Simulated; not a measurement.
# PdMg3, a composed functional: a self-consistent calculation at fixed positions

Program: an electronic-structure code (development build), plane waves with its own PAW datasets. The cell is a known structure type with other elements put in, then strained and with its atoms displaced. It was generated, and needn't be a real material.

## Input

Lengths are in Å, energies in eV and positions fractional. Keys for the starting density, mixing and convergence are left out.

```yaml
crystal:
  lattice:
    - [0.015011, 3.456716, 3.549971]
    - [3.571352, -0.04899, 3.613972]
    - [3.427674, 3.377039, 0.094687]
  atoms:
    - { symbol: Pd, position: [0.937036, 0.985934, 0.008148] }
    - { symbol: Mg, position: [0.51036, 0.529616, 0.480807] }
    - { symbol: Mg, position: [0.276431, 0.278823, 0.182556] }
    - { symbol: Mg, position: [0.726063, 0.690342, 0.769441] }
kpoints:
  mp_grid: { grid: [5, 4, 5], shift: [0.0, 0.0, 0.0] }
magnetization:
  spin_polarized: false
scf:
  occupations: { method: gaussian, width: 0.1029 }
  lower_state_search: "off"
hamiltonian:
  pseudopotentials: { kind: paw }
  xc: { exchange: r2scan, correlation: pbesol }
basis:
  ecutwfc: 500
```

## Result

- Free energy: -12779.3184 eV per cell, -3194.8296 eV per atom (its zero depends on the PAW datasets)
- Energy extrapolated to zero smearing: -12779.3143 eV per cell
- Valence electrons: 48
- k-points at the start of the run: 51
- Spin: not polarised

Electrons near each atom are the smooth valence density's integral over a sphere (radii in Å: Pd 1.40, Mg 1.40). The spheres may overlap, only waves up to 11 Å⁻¹ are summed, and the values aren't ionic charges.

| Atom | Electrons |
|---|---|
| Pd 1 | 17.16 |
| Mg 2 | 8.89 |
| Mg 3 | 8.89 |
| Mg 4 | 8.88 |

Long-wave Fourier components of the smooth valence density, as its integral over the cell times exp(-iG·r), in electrons:

| h k l | d, Å | Re | Im |
|---|---|---|---|
| 0 1 0 | 4.126 | 1.90 | 2.33 |
| 1 1 1 | 4.048 | 7.48 | 7.65 |
| 1 0 0 | 4.029 | 2.54 | 6.03 |
| 0 0 1 | 3.906 | 10.3 | -1.02 |
| 1 1 0 | 3.532 | 5.28 | 3.03 |
| 0 1 1 | 3.487 | 5.91 | -3.75 |
| 1 0 1 | 3.439 | 4.88 | 2.66 |
| 1 2 1 | 2.540 | 25.9 | 6.80 |
| 1 -1 0 | 2.496 | 28.5 | 2.40 |
| 2 1 1 | 2.477 | 24.7 | 8.69 |
| 0 1 -1 | 2.452 | 26.5 | -1.18 |
| 1 0 -1 | 2.427 | 26.2 | 1.10 |
| 1 1 2 | 2.404 | 26.7 | 8.25 |
| 1 2 0 | 2.151 | 9.19 | 8.45 |

This state isn't known to be the ground state.
